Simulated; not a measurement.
# Rh3LaB2, LDA with spin-orbit coupling: a self-consistent calculation at fixed positions

Program: an electronic-structure code (development build), plane waves with its own PAW datasets. The cell matches entry 1510739 of the Crystallography Open Database, at 0.996 times its volume per atom.

## Input

Lengths are in Å, energies in eV and positions fractional. Keys for the starting density, mixing and convergence are left out.

```yaml
crystal:
  lattice:
    - [5.475154, 0.0, 0.0]
    - [-2.737577, 4.741625, 0.0]
    - [0.0, 0.0, 3.136505]
  atoms:
    - { symbol: Rh, position: [0.5, 0.0, 0.5], spin: 1, spin_axis: [0.0, 0.0, 1.0] }
    - { symbol: Rh, position: [0.5, 0.5, 0.5], spin: 1, spin_axis: [0.0, 0.0, 1.0] }
    - { symbol: Rh, position: [0.0, 0.5, 0.5], spin: 1, spin_axis: [0.0, 0.0, 1.0] }
    - { symbol: La, position: [0.0, 0.0, 0.0] }
    - { symbol: B, position: [0.3333, 0.6667, 0.0] }
    - { symbol: B, position: [0.6666, 0.3333, 0.0] }
kpoints:
  mp_grid: { grid: [4, 4, 6], shift: [0.0, 0.0, 0.5] }
magnetization:
  noncollinear: true
  spin_orbit: true
scf:
  occupations: { method: cold, width: 0.2935 }
hamiltonian:
  pseudopotentials: { kind: paw_fr }
  xc: lda
basis:
  ecutwfc: 420
```

## Result

- Free energy: -25226.0754 eV per cell, -4204.3459 eV per atom (its zero depends on the PAW datasets)
- Energy extrapolated to zero smearing: -25226.0695 eV per cell
- Valence electrons: 68
- k-points at the start of the run: 30
- Spin: spinor wavefunctions, with every site's spin moment under 0.01 μB

Electrons near each atom are the smooth valence density's integral over a sphere (radii in Å: Rh 1.40, La 1.40, B 1.15). The spheres may overlap, only waves up to 11 Å⁻¹ are summed, and the values aren't ionic charges.

| Atom | Electrons |
|---|---|
| Rh 1 | 16.61 |
| Rh 2 | 16.61 |
| Rh 3 | 16.61 |
| La 4 | 8.36 |
| B 5 | 2.95 |
| B 6 | 2.95 |

Long-wave Fourier components of the smooth valence density, as its integral over the cell times exp(-iG·r), in electrons:

| h k l | d, Å | Re | Im |
|---|---|---|---|
| 0 1 0 | 4.742 | -9.07 | 0.00 |
| 1 0 0 | 4.742 | -9.07 | 0.00 |
| 1 -1 0 | 4.742 | -9.07 | 0.00 |
| 0 0 1 | 3.136 | -26.0 | 0.00 |
| 1 1 0 | 2.738 | -4.37 | 0.00 |
| 1 -2 0 | 2.738 | -4.37 | 0.00 |
| 2 -1 0 | 2.738 | -4.37 | 0.00 |
| 0 1 1 | 2.616 | 11.4 | 0.00 |
| 0 1 -1 | 2.616 | 11.4 | 0.00 |
| 1 0 1 | 2.616 | 11.4 | 0.00 |
| 1 0 -1 | 2.616 | 11.4 | 0.00 |
| 1 -1 1 | 2.616 | 11.4 | 0.00 |
| 1 -1 -1 | 2.616 | 11.4 | 0.00 |
| 0 2 0 | 2.371 | 26.7 | 0.00 |

This state isn't known to be the ground state.
